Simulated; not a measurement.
# Ag6Mg2TmRh2Ge2, PBE: a self-consistent calculation at fixed positions

Program: an electronic-structure code (development build), plane waves with its own PAW datasets. The cell is a stack of two films. It was generated, and needn't be a real material.

## Input

Lengths are in Å, energies in eV and positions fractional. Keys for the starting density, mixing and convergence are left out.

```yaml
crystal:
  lattice:
    - [4.117589, 0.018844, -0.00317]
    - [0.018844, 4.14695, -0.015628]
    - [-0.010457, -0.051555, 13.81894]
  atoms:
    - { symbol: Ag, position: [0.783298, 0.845429, 0.074782] }
    - { symbol: Ag, position: [0.796869, 0.85673, 0.385263] }
    - { symbol: Ag, position: [0.296851, 0.348633, 0.081688] }
    - { symbol: Ag, position: [0.287729, 0.360647, 0.386547] }
    - { symbol: Ag, position: [0.276475, 0.84289, 0.232253] }
    - { symbol: Ag, position: [0.2879, 0.863238, 0.539319] }
    - { symbol: Mg, position: [0.789892, 0.370139, 0.229122] }
    - { symbol: Mg, position: [0.774403, 0.348699, 0.538769] }
    - { symbol: Tm, position: [0.852464, 0.173403, 0.862646] }
    - { symbol: Rh, position: [0.334457, 0.157688, 0.672508] }
    - { symbol: Rh, position: [0.836497, 0.66063, 0.67054] }
    - { symbol: Ge, position: [0.335032, 0.680988, 0.951344] }
    - { symbol: Ge, position: [0.325212, 0.675775, 0.767315] }
kpoints:
  mp_grid: { grid: [5, 4, 2], shift: [0.5, 0.5, 0.0] }
magnetization:
  spin_polarized: false
scf:
  occupations: { method: fermi_dirac }
  lower_state_search: "off"
hamiltonian:
  pseudopotentials: { kind: paw }
  xc: pbe
basis:
  ecutwfc: 420
```

## Result

- Free energy: -83699.1243 eV per cell, -6438.3942 eV per atom (its zero depends on the PAW datasets)
- Energy extrapolated to zero smearing: -83698.8383 eV per cell
- Valence electrons: 219
- k-points at the start of the run: 20
- Spin: not polarised

Electrons near each atom are the smooth valence density's integral over a sphere (radii in Å: Ag 1.40, Mg 1.40, Tm 1.40, Rh 1.40, Ge 1.40). The spheres may overlap, only waves up to 11 Å⁻¹ are summed, and the values aren't ionic charges.

| Atom | Electrons |
|---|---|
| Ag 1 | 18.11 |
| Ag 2 | 18.08 |
| Ag 3 | 18.21 |
| Ag 4 | 18.07 |
| Ag 5 | 18.07 |
| Ag 6 | 18.41 |
| Mg 7 | 8.96 |
| Mg 8 | 9.33 |
| Tm 9 | 20.84 |
| Rh 10 | 16.57 |
| Rh 11 | 16.40 |
| Ge 12 | 13.18 |
| Ge 13 | 13.38 |

Long-wave Fourier components of the smooth valence density, as its integral over the cell times exp(-iG·r), in electrons:

| h k l | d, Å | Re | Im |
|---|---|---|---|
| 0 0 1 | 13.819 | -6.00 | 0.84 |
| 0 0 2 | 6.909 | -0.69 | -8.20 |
| 0 0 3 | 4.606 | 8.94 | -13.2 |
| 0 1 0 | 4.147 | 6.40 | 16.3 |
| 1 0 0 | 4.117 | -2.92 | -18.8 |
| 0 1 -1 | 3.980 | -8.64 | -2.89 |
| 0 1 1 | 3.964 | 0.49 | -4.32 |
| 1 0 -1 | 3.948 | 5.53 | 3.91 |
| 1 0 1 | 3.944 | -2.44 | 7.35 |
| 0 1 -2 | 3.567 | -8.94 | -2.20 |
| 0 1 2 | 3.544 | 11.8 | 1.72 |
| 1 0 -2 | 3.539 | 7.38 | -7.00 |
| 1 0 2 | 3.535 | -13.5 | 10.6 |
| 0 0 4 | 3.455 | -18.9 | -3.74 |

This state isn't known to be the ground state.
